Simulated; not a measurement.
# CH4, PBE: a self-consistent calculation at fixed positions

Program: an electronic-structure code (development build), plane waves with its own PAW datasets. The system is an isolated atom, molecule or cluster in a periodic box.

## Input

Lengths are in Å, energies in eV and positions fractional. Keys for the starting density, mixing and convergence are left out.

```yaml
crystal:
  lattice:
    - [10.076447, 0.0, 0.0]
    - [0.0, 10.072547, 0.0]
    - [0.0, 0.0, 9.944909]
  atoms:
    - { symbol: C, position: [0.490169152, 0.511698079, 0.527193528] }
    - { symbol: H, position: [0.501131346, 0.5146722, 0.421366462] }
    - { symbol: H, position: [0.415865976, 0.583973024, 0.557627327] }
    - { symbol: H, position: [0.450383699, 0.416026976, 0.558810166] }
    - { symbol: H, position: [0.584134024, 0.532803194, 0.578633538] }
kpoints:
  mp_grid: { grid: [1, 1, 1], shift: [0.0, 0.0, 0.0] }
magnetization:
  spin_polarized: false
scf:
  occupations: { method: cold, width: 0.1182 }
  lower_state_search: "off"
hamiltonian:
  pseudopotentials: { kind: paw }
  xc: pbe
basis:
  ecutwfc: 420
```

## Result

- Free energy: -315.6711 eV per cell, -63.1342 eV per atom (its zero depends on the PAW datasets)
- Energy extrapolated to zero smearing: -315.6711 eV per cell
- Valence electrons: 8
- k-points at the start of the run: 1
- Spin: not polarised

Electrons near each atom are the smooth valence density's integral over a sphere (radii in Å: C 1.06, H 0.66). The spheres may overlap, only waves up to 11 Å⁻¹ are summed, and the values aren't ionic charges.

| Atom | Electrons |
|---|---|
| C 1 | 4.63 |
| H 2 | 0.91 |
| H 3 | 0.88 |
| H 4 | 0.87 |
| H 5 | 0.86 |

Long-wave Fourier components of the smooth valence density, as its integral over the cell times exp(-iG·r), in electrons:

| h k l | d, Å | Re | Im |
|---|---|---|---|
| 1 0 0 | 10.076 | -7.36 | -0.52 |
| 0 1 0 | 10.072 | -7.37 | 0.56 |
| 0 0 1 | 9.945 | -7.25 | 1.33 |
| 1 1 0 | 7.124 | 6.81 | -0.06 |
| 1 -1 0 | 7.124 | 6.77 | 0.89 |
| 1 0 1 | 7.078 | 6.77 | -0.67 |
| 1 0 -1 | 7.078 | 6.59 | 1.66 |
| 0 1 1 | 7.077 | 6.59 | -1.69 |
| 0 1 -1 | 7.077 | 6.78 | 0.68 |
| 1 1 1 | 5.791 | -6.19 | 1.06 |
| 1 1 -1 | 5.791 | -6.21 | -1.00 |
| 1 -1 1 | 5.791 | -6.27 | 0.21 |
| 1 -1 -1 | 5.791 | -6.03 | -1.88 |
| 2 0 0 | 5.038 | 5.73 | 0.88 |

This state isn't known to be the ground state.
